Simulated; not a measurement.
# Ti3Pd5, RPBE with spin-orbit coupling: a self-consistent calculation at fixed positions

Program: an electronic-structure code (development build), plane waves with its own PAW datasets. The cell matches entry 1522190 of the Crystallography Open Database, at 1.025 times its volume per atom.

## Input

Lengths are in Å, energies in eV and positions fractional. Keys for the starting density, mixing and convergence are left out.

```yaml
crystal:
  lattice:
    - [3.289584, 0.0, 0.0]
    - [0.0, 3.289584, 0.0]
    - [0.0, 0.0, 11.529171]
  atoms:
    - { symbol: Ti, position: [0.5, 0.5, 0.125] }
    - { symbol: Ti, position: [0.5, 0.5, 0.875] }
    - { symbol: Pd, position: [0.0, 0.0, 0.25] }
    - { symbol: Pd, position: [0.0, 0.0, 0.75] }
    - { symbol: Pd, position: [0.0, 0.0, 0.0] }
    - { symbol: Pd, position: [0.5, 0.5, 0.375] }
    - { symbol: Pd, position: [0.5, 0.5, 0.625] }
    - { symbol: Ti, position: [0.0, 0.0, 0.5] }
kpoints:
  mp_grid: { grid: [6, 6, 2], shift: [0.0, 0.0, 0.0] }
magnetization:
  noncollinear: true
  spin_orbit: true
scf:
  occupations: { method: fermi_dirac }
hamiltonian:
  pseudopotentials: { kind: paw_fr }
  xc: rpbe
basis:
  ecutwfc: 420
```

## Result

- Free energy: -42429.9603 eV per cell, -5303.7450 eV per atom (its zero depends on the PAW datasets)
- Energy extrapolated to zero smearing: -42429.8393 eV per cell
- Valence electrons: 126
- k-points at the start of the run: 20
- Spin: spinor wavefunctions, with every site's spin moment under 0.01 μB

Electrons near each atom are the smooth valence density's integral over a sphere (radii in Å: Ti 1.40, Pd 1.40). The spheres may overlap, only waves up to 11 Å⁻¹ are summed, and the values aren't ionic charges.

| Atom | Electrons |
|---|---|
| Ti 1 | 10.88 |
| Ti 2 | 10.88 |
| Pd 3 | 17.41 |
| Pd 4 | 17.41 |
| Pd 5 | 17.48 |
| Pd 6 | 17.42 |
| Pd 7 | 17.42 |
| Ti 8 | 10.84 |

Long-wave Fourier components of the smooth valence density, as its integral over the cell times exp(-iG·r), in electrons:

| h k l | d, Å | Re | Im |
|---|---|---|---|
| 0 0 1 | 11.529 | -2.47 | 0.00 |
| 0 0 2 | 5.765 | -5.67 | 0.00 |
| 0 0 3 | 3.843 | 12.2 | 0.00 |
| 0 1 0 | 3.290 | 4.66 | 0.00 |
| 1 0 0 | 3.290 | 4.66 | 0.00 |
| 0 1 1 | 3.163 | 11.1 | 0.00 |
| 0 1 -1 | 3.163 | 11.1 | 0.00 |
| 1 0 1 | 3.163 | 11.1 | 0.00 |
| 1 0 -1 | 3.163 | 11.1 | 0.00 |
| 0 0 4 | 2.882 | 4.28 | 0.00 |
| 0 1 2 | 2.857 | -4.29 | 0.00 |
| 0 1 -2 | 2.857 | -4.29 | 0.00 |
| 1 0 2 | 2.857 | -4.29 | 0.00 |
| 1 0 -2 | 2.857 | -4.29 | 0.00 |

This state isn't known to be the ground state.
